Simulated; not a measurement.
# Cu4S8Yb4, PBE: a self-consistent calculation at fixed positions

Program: an electronic-structure code (development build), plane waves with its own PAW datasets. The cell matches entry 7221520 of the Crystallography Open Database, at 1.001 times its volume per atom.

## Input

Lengths are in Å, energies in eV and positions fractional. Keys for the starting density, mixing and convergence are left out.

```yaml
crystal:
  lattice:
    - [13.209718, 0.0, 0.0]
    - [0.0, 3.925948, 0.0]
    - [0.0, 0.0, 6.249942]
  atoms:
    - { symbol: Cu, position: [0.4454, 0.25, 0.3923] }
    - { symbol: Cu, position: [0.0546, 0.75, 0.8923] }
    - { symbol: Cu, position: [0.9454, 0.25, 0.1077] }
    - { symbol: Cu, position: [0.5546, 0.75, 0.6077] }
    - { symbol: S, position: [0.2906, 0.25, 0.2261] }
    - { symbol: S, position: [0.2094, 0.75, 0.7261] }
    - { symbol: S, position: [0.7906, 0.25, 0.2739] }
    - { symbol: S, position: [0.7094, 0.75, 0.7739] }
    - { symbol: Yb, position: [0.13481, 0.25, 0.49404] }
    - { symbol: Yb, position: [0.36519, 0.75, 0.99404] }
    - { symbol: Yb, position: [0.63481, 0.25, 0.00596] }
    - { symbol: Yb, position: [0.86519, 0.75, 0.50596] }
    - { symbol: S, position: [0.4616, 0.25, 0.763] }
    - { symbol: S, position: [0.0384, 0.75, 0.263] }
    - { symbol: S, position: [0.9616, 0.25, 0.737] }
    - { symbol: S, position: [0.5384, 0.75, 0.237] }
kpoints:
  mp_grid: { grid: [2, 5, 3], shift: [0.0, 0.0, 0.5] }
magnetization:
  spin_polarized: false
scf:
  occupations: { method: fermi_dirac }
  lower_state_search: "off"
hamiltonian:
  pseudopotentials: { kind: paw }
  xc: pbe
basis:
  ecutwfc: 420
```

## Result

- Free energy: -88916.0044 eV per cell, -5557.2503 eV per atom (its zero depends on the PAW datasets)
- Energy extrapolated to zero smearing: -88915.6225 eV per cell
- Valence electrons: 220
- k-points at the start of the run: 12
- Spin: not polarised

Electrons near each atom are the smooth valence density's integral over a sphere (radii in Å: Cu 1.40, S 1.32, Yb 1.40). The spheres may overlap, only waves up to 11 Å⁻¹ are summed, and the values aren't ionic charges.

| Atom | Electrons |
|---|---|
| Cu 1 | 18.53 |
| Cu 2 | 18.53 |
| Cu 3 | 18.53 |
| Cu 4 | 18.53 |
| S 5 | 5.46 |
| S 6 | 5.46 |
| S 7 | 5.46 |
| S 8 | 5.46 |
| Yb 9 | 22.06 |
| Yb 10 | 22.06 |
| Yb 11 | 22.06 |
| Yb 12 | 22.06 |
| S 13 | 5.45 |
| S 14 | 5.45 |
| S 15 | 5.45 |
| S 16 | 5.45 |

Long-wave Fourier components of the smooth valence density, as the integral over the cell of the density times exp(-iG·r), in electrons:

| h k l | d, Å | Re | Im |
|---|---|---|---|
| 2 0 0 | 6.605 | 44.4 | 0.00 |
| 1 0 1 | 5.649 | -6.72 | 0.00 |
| 1 0 -1 | 5.649 | -6.72 | 0.00 |
| 2 0 1 | 4.540 | 24.1 | 0.00 |
| 2 0 -1 | 4.540 | -24.1 | 0.00 |
| 3 0 1 | 3.600 | 85.0 | 0.00 |
| 3 0 -1 | 3.600 | 85.0 | 0.00 |
| 2 1 0 | 3.375 | -18.5 | 0.00 |
| 2 -1 0 | 3.375 | 18.5 | 0.00 |
| 0 1 1 | 3.325 | -40.5 | 0.00 |
| 0 1 -1 | 3.325 | 40.5 | 0.00 |
| 4 0 0 | 3.302 | -41.7 | 0.00 |
| 1 1 1 | 3.224 | 64.8 | 0.00 |
| 1 1 -1 | 3.224 | 64.8 | 0.00 |

This state isn't known to be the ground state.
